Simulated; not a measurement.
# Si4, a composed functional: a self-consistent calculation at fixed positions

Program: an electronic-structure code (development build), plane waves with its own PAW datasets. The cell is a known structure type with other elements put in, then strained and with its atoms displaced. It was generated, and needn't be a real material.

## Input

Lengths are in Å, energies in eV and positions fractional. Keys for the starting density, mixing and convergence are left out.

```yaml
crystal:
  lattice:
    - [1.632604, 2.828948, 0.00424]
    - [-1.568653, 2.792026, 0.012376]
    - [-0.022366, 0.026371, 8.754833]
  atoms:
    - { symbol: Si, position: [0.984004, 0.020365, 0.000789] }
    - { symbol: Si, position: [0.016572, 0.970982, 0.501427] }
    - { symbol: Si, position: [0.279778, 0.348471, 0.013914] }
    - { symbol: Si, position: [0.689806, 0.677155, 0.520401] }
kpoints:
  mp_grid: { grid: [6, 6, 2], shift: [0.5, 0.0, 0.0] }
magnetization:
  spin_polarized: false
scf:
  occupations: { method: fermi_dirac }
  lower_state_search: "off"
hamiltonian:
  pseudopotentials: { kind: paw }
  xc: { exchange: { rpw86: 0.27, rpbe: 0.73 }, correlation: lda }
basis:
  ecutwfc: 420
```

## Result

- Free energy: -2608.5978 eV per cell, -652.1495 eV per atom (its zero depends on the PAW datasets)
- Energy extrapolated to zero smearing: -2608.5933 eV per cell
- Valence electrons: 16
- k-points at the start of the run: 36
- Spin: not polarised

Electrons near each atom are the smooth valence density's integral over a sphere (radii in Å: Si 1.40). The spheres may overlap, only waves up to 11 Å⁻¹ are summed, and the values aren't ionic charges.

| Atom | Electrons |
|---|---|
| Si 1 | 4.87 |
| Si 2 | 4.84 |
| Si 3 | 4.87 |
| Si 4 | 4.85 |

Long-wave Fourier components of the smooth valence density, as its integral over the cell times exp(-iG·r), in electrons:

| h k l | d, Å | Re | Im |
|---|---|---|---|
| 0 0 1 | 8.755 | 0.02 | 0.15 |
| 0 0 2 | 4.377 | 9.14 | -1.05 |
| 0 0 3 | 2.918 | 0.04 | 0.15 |
| 1 1 0 | 2.810 | 0.61 | 0.04 |
| 1 0 0 | 2.809 | 1.51 | -0.06 |
| 0 1 0 | 2.754 | 0.91 | 0.15 |
| 1 1 1 | 2.680 | 0.09 | 1.14 |
| 1 0 -1 | 2.676 | 0.31 | -1.54 |
| 1 0 1 | 2.674 | 0.03 | -1.56 |
| 1 1 -1 | 2.671 | -0.12 | 1.14 |
| 0 1 1 | 2.633 | -0.24 | -1.66 |
| 0 1 -1 | 2.622 | 0.01 | -1.65 |
| 1 1 2 | 2.371 | 0.34 | 0.06 |
| 1 0 -2 | 2.366 | 0.79 | -0.01 |

This state isn't known to be the ground state.
